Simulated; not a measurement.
# PdF3Tl, r2SCAN: a self-consistent calculation at fixed positions

Program: an electronic-structure code (development build), plane waves with its own PAW datasets. The cell is a known structure type with other elements put in, at an estimated volume. It was generated, and needn't be a real material.

## Input

Lengths are in Å, energies in eV and positions fractional. Keys for the starting density, mixing and convergence are left out.

```yaml
crystal:
  lattice:
    - [4.30952144, 0.0, 0.0]
    - [0.0, 4.30952144, 0.0]
    - [0.0, 0.0, 4.30952144]
  atoms:
    - { symbol: Pd, position: [0.0, 0.0, 0.0], spin: 4.0 }
    - { symbol: F, position: [0.5, 0.0, 0.0] }
    - { symbol: F, position: [0.0, 0.5, 0.0] }
    - { symbol: F, position: [0.0, 0.0, 0.5] }
    - { symbol: Tl, position: [0.5, 0.5, 0.5] }
kpoints:
  mp_grid: { grid: [4, 4, 4], shift: [0.0, 0.0, 0.0] }
magnetization:
  spin_polarized: true
scf:
  occupations: { method: gaussian, width: 0.0469 }
hamiltonian:
  pseudopotentials: { kind: paw }
  xc: r2scan
basis:
  ecutwfc: 500
```

## Result

- Free energy: -20872.9471 eV per cell, -4174.5894 eV per atom (its zero depends on the PAW datasets)
- Valence electrons: 52
- Spin: collinear
- Total spin moment of the cell: about 1.7 μB

Electrons near each atom are the smooth valence density's integral over a sphere (radii in Å: Pd 1.40, F 0.96, Tl 1.40). The spheres may overlap, only waves up to 11 Å⁻¹ are summed, and the values aren't ionic charges. The spin moments are the program's own, from other spheres that don't overlap.

| Atom | Electrons | Spin moment, μB |
|---|---|---|
| Pd 1 | 16.98 | 1.22 |
| F 2 | 6.70 | 0.10 |
| F 3 | 6.70 | 0.10 |
| F 4 | 6.70 | 0.10 |
| Tl 5 | 11.08 | 0.00 |

Long-wave Fourier components of the smooth valence density, as its integral over the cell times exp(-iG·r), in electrons:

| h k l | d, Å | Re | Im |
|---|---|---|---|
| 0 0 1 | 4.309 | 11.2 | 0.00 |
| 0 1 0 | 4.309 | 11.2 | 0.00 |
| 1 0 0 | 4.309 | 11.2 | 0.00 |
| 0 1 1 | 3.047 | 13.1 | 0.00 |
| 0 1 -1 | 3.047 | 13.1 | 0.00 |
| 1 0 1 | 3.047 | 13.1 | 0.00 |
| 1 0 -1 | 3.047 | 13.1 | 0.00 |
| 1 1 0 | 3.047 | 13.1 | 0.00 |
| 1 -1 0 | 3.047 | 13.1 | 0.00 |
| 1 1 1 | 2.488 | -10.4 | 0.00 |
| 1 1 -1 | 2.488 | -10.4 | 0.00 |
| 1 -1 1 | 2.488 | -10.4 | 0.00 |
| 1 -1 -1 | 2.488 | -10.4 | 0.00 |
| 0 0 2 | 2.155 | 25.6 | 0.00 |

This state isn't known to be the ground state.
